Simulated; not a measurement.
# NaWSe2, a composed functional: a self-consistent calculation at fixed positions

Program: an electronic-structure code (development build), plane waves with its own PAW datasets. The cell is a known structure type with other elements put in, at an estimated volume. It was generated, and needn't be a real material.

## Input

Lengths are in Å, energies in eV and positions fractional. Keys for the starting density, mixing and convergence are left out.

```yaml
crystal:
  lattice:
    - [1.87496955, 3.24753623, 0.0]
    - [-1.87496955, 3.24753623, 0.0]
    - [0.0, -2.16502448, 6.77755079]
  atoms:
    - { symbol: Na, position: [0.5, 0.5, 0.5] }
    - { symbol: W, position: [0.0, 0.0, 0.0] }
    - { symbol: Se, position: [0.2655, 0.2655, 0.7965] }
    - { symbol: Se, position: [0.7345, 0.7345, 0.2035] }
kpoints:
  mp_grid: { grid: [6, 6, 3], shift: [0.5, 0.5, 0.5] }
magnetization:
  spin_polarized: false
scf:
  occupations: { method: cold, width: 0.0906 }
  lower_state_search: "off"
hamiltonian:
  pseudopotentials: { kind: paw }
  xc: { exchange: { slater: 0.21, b88: 0.79 }, correlation: vwn5 }
basis:
  ecutwfc: 420
```

## Result

- Free energy: -22904.4419 eV per cell, -5726.1105 eV per atom (its zero depends on the PAW datasets)
- Energy extrapolated to zero smearing: -22904.4384 eV per cell
- Valence electrons: 55
- k-points at the start of the run: 33
- Spin: not polarised

Electrons near each atom are the smooth valence density's integral over a sphere (radii in Å: Na 1.40, W 1.40, Se 1.40). The spheres may overlap, only waves up to 11 Å⁻¹ are summed, and the values aren't ionic charges.

| Atom | Electrons |
|---|---|
| Na 1 | 8.31 |
| W 2 | 12.45 |
| Se 3 | 15.34 |
| Se 4 | 15.34 |

Long-wave Fourier components of the smooth valence density, as its integral over the cell times exp(-iG·r), in electrons:

| h k l | d, Å | Re | Im |
|---|---|---|---|
| 0 0 1 | 6.778 | 12.4 | 0.00 |
| 0 0 2 | 3.389 | -4.48 | 0.00 |
| 0 1 0 | 3.207 | -1.08 | 0.00 |
| 1 0 0 | 3.207 | -1.08 | 0.00 |
| 1 1 -1 | 3.207 | -1.07 | 0.00 |
| 0 1 -1 | 3.094 | -7.57 | 0.00 |
| 1 0 -1 | 3.094 | -7.57 | 0.00 |
| 1 1 0 | 3.094 | -7.56 | 0.00 |
| 0 1 1 | 2.737 | 31.9 | 0.00 |
| 1 0 1 | 2.737 | 31.9 | 0.00 |
| 1 1 -2 | 2.737 | 32.0 | 0.00 |
| 0 1 -2 | 2.538 | -9.29 | 0.00 |
| 1 0 -2 | 2.538 | -9.29 | 0.00 |
| 1 1 1 | 2.538 | -9.29 | 0.00 |

This state isn't known to be the ground state.
